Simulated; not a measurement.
# NbSeF6, revPBE0: a self-consistent calculation at fixed positions

Program: an electronic-structure code (development build), plane waves with its own PAW datasets. The cell is a known structure type with other elements put in, at an estimated volume. It was generated, and needn't be a real material.

## Input

Lengths are in Å, energies in eV and positions fractional. Keys for the starting density, mixing and convergence are left out.

```yaml
crystal:
  lattice:
    - [0.0, 5.794873, 0.0]
    - [5.794873, 0.0, 0.0]
    - [2.897437, 2.897437, -4.420785]
  atoms:
    - { symbol: Nb, position: [0.0, 0.0, 0.0] }
    - { symbol: Se, position: [0.5, 0.5, 0.0] }
    - { symbol: F, position: [0.244, 0.244, 0.0] }
    - { symbol: F, position: [0.244, 0.756, 0.0] }
    - { symbol: F, position: [0.756, 0.756, 0.0] }
    - { symbol: F, position: [0.756, 0.244, 0.0] }
    - { symbol: F, position: [0.216, 0.216, 0.568] }
    - { symbol: F, position: [0.784, 0.784, 0.432] }
kpoints:
  mp_grid: { grid: [2, 2, 3], shift: [0, 0, 0] }
magnetization:
  spin_polarized: false
scf:
  occupations: { method: gaussian, width: 0.043 }
hamiltonian:
  pseudopotentials: { kind: paw }
  xc: revpbe0
basis:
  ecutwfc: 420
```

## Result

The hybrid ran on the mesh above. Its free energy and density were then corrected to a 4×4×4 mesh, by adding the change that a revPBE run showed between the two meshes.

- Free energy: -14886.7691 eV per cell, -1860.8461 eV per atom (its zero depends on the PAW datasets)
- Valence electrons: 71
- k-points at the start of the run: 6
- Spin: not polarised

Electrons near each atom are the smooth valence density's integral over a sphere (radii in Å: Nb 1.40, Se 1.40, F 0.96). The spheres may overlap, only waves up to 11 Å⁻¹ are summed, and the values aren't ionic charges.

| Atom | Electrons |
|---|---|
| Nb 1 | 11.77 |
| Se 2 | 14.70 |
| F 3 | 6.76 |
| F 4 | 6.76 |
| F 5 | 6.76 |
| F 6 | 6.76 |
| F 7 | 6.77 |
| F 8 | 6.77 |

Long-wave Fourier components of the smooth valence density, as its integral over the cell times exp(-iG·r), in electrons:

| h k l | d, Å | Re | Im |
|---|---|---|---|
| 0 1 1 | 4.847 | -0.20 | 0.00 |
| 1 0 1 | 4.847 | -0.20 | 0.00 |
| 0 1 0 | 4.847 | -0.20 | 0.00 |
| 1 0 0 | 4.847 | -0.20 | 0.00 |
| 0 0 1 | 4.421 | 35.2 | 0.00 |
| 1 1 1 | 4.098 | 33.5 | 0.00 |
| 1 -1 0 | 4.098 | 33.5 | 0.00 |
| 1 1 0 | 3.005 | 7.19 | 0.00 |
| 1 1 2 | 3.005 | 7.19 | 0.00 |
| 1 -1 1 | 3.005 | 7.19 | 0.00 |
| 1 -1 -1 | 3.005 | 7.19 | 0.00 |
| 0 2 1 | 2.897 | 6.28 | 0.00 |
| 2 0 1 | 2.897 | 6.28 | 0.00 |
| 0 1 2 | 2.627 | -9.14 | 0.00 |

This state isn't known to be the ground state.
